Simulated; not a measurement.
# HgCdS4, PBE: a self-consistent calculation at fixed positions

Program: an electronic-structure code (development build), plane waves with its own PAW datasets. The cell is a crystal's, with a point defect. It was generated, and needn't be a real material.

## Input

Lengths are in Å, energies in eV and positions fractional. Keys for the starting density, mixing and convergence are left out.

```yaml
crystal:
  lattice:
    - [-0.04101, 0.051003, 4.318085]
    - [5.589381, -5.48209, 2.037067]
    - [5.804144, 5.655842, -2.145796]
  atoms:
    - { symbol: Hg, position: [0.009424, 0.004078, 0.007381] }
    - { symbol: Cd, position: [0.406115, 0.013719, 0.279386] }
    - { symbol: S, position: [0.574268, 0.282253, 0.987115] }
    - { symbol: S, position: [0.14982, 0.984846, 0.722112] }
    - { symbol: S, position: [0.868695, 0.721776, 0.014875] }
    - { symbol: S, position: [0.756861, 0.499592, 0.496423] }
kpoints:
  mp_grid: { grid: [5, 3, 3], shift: [0.5, 0.0, 0.0] }
magnetization:
  spin_polarized: false
scf:
  occupations: { method: fermi_dirac }
  lower_state_search: "off"
hamiltonian:
  pseudopotentials: { kind: paw }
  xc: pbe
basis:
  ecutwfc: 420
```

## Result

- Free energy: -25666.8229 eV per cell, -4277.8038 eV per atom (its zero depends on the PAW datasets)
- Energy extrapolated to zero smearing: -25666.5273 eV per cell
- Valence electrons: 64
- k-points at the start of the run: 23
- Spin: not polarised

Electrons near each atom are the smooth valence density's integral over a sphere (radii in Å: Hg 1.40, Cd 1.40, S 1.32). The spheres may overlap, only waves up to 11 Å⁻¹ are summed, and the values aren't ionic charges.

| Atom | Electrons |
|---|---|
| Hg 1 | 18.63 |
| Cd 2 | 18.56 |
| S 3 | 4.87 |
| S 4 | 4.85 |
| S 5 | 4.89 |
| S 6 | 4.72 |

Long-wave Fourier components of the smooth valence density, as its integral over the cell times exp(-iG·r), in electrons:

| h k l | d, Å | Re | Im |
|---|---|---|---|
| 0 0 1 | 8.106 | 19.5 | -14.0 |
| 0 1 0 | 7.857 | 34.7 | -1.54 |
| 0 1 1 | 5.694 | 15.1 | -13.3 |
| 0 1 -1 | 5.591 | 17.2 | 12.9 |
| 1 0 -1 | 4.063 | 21.6 | -11.8 |
| 1 0 0 | 4.060 | 3.64 | -4.55 |
| 0 0 2 | 4.053 | 7.86 | 2.79 |
| 1 1 0 | 4.010 | 2.82 | -10.4 |
| 1 1 -1 | 3.994 | 21.2 | -6.47 |
| 0 2 0 | 3.929 | 30.5 | -2.55 |
| 0 1 2 | 3.629 | -5.67 | 3.09 |
| 0 1 -2 | 3.576 | -8.81 | -2.02 |
| 0 2 1 | 3.561 | -1.69 | -12.2 |
| 0 2 -1 | 3.510 | 5.00 | 11.6 |

This state isn't known to be the ground state.
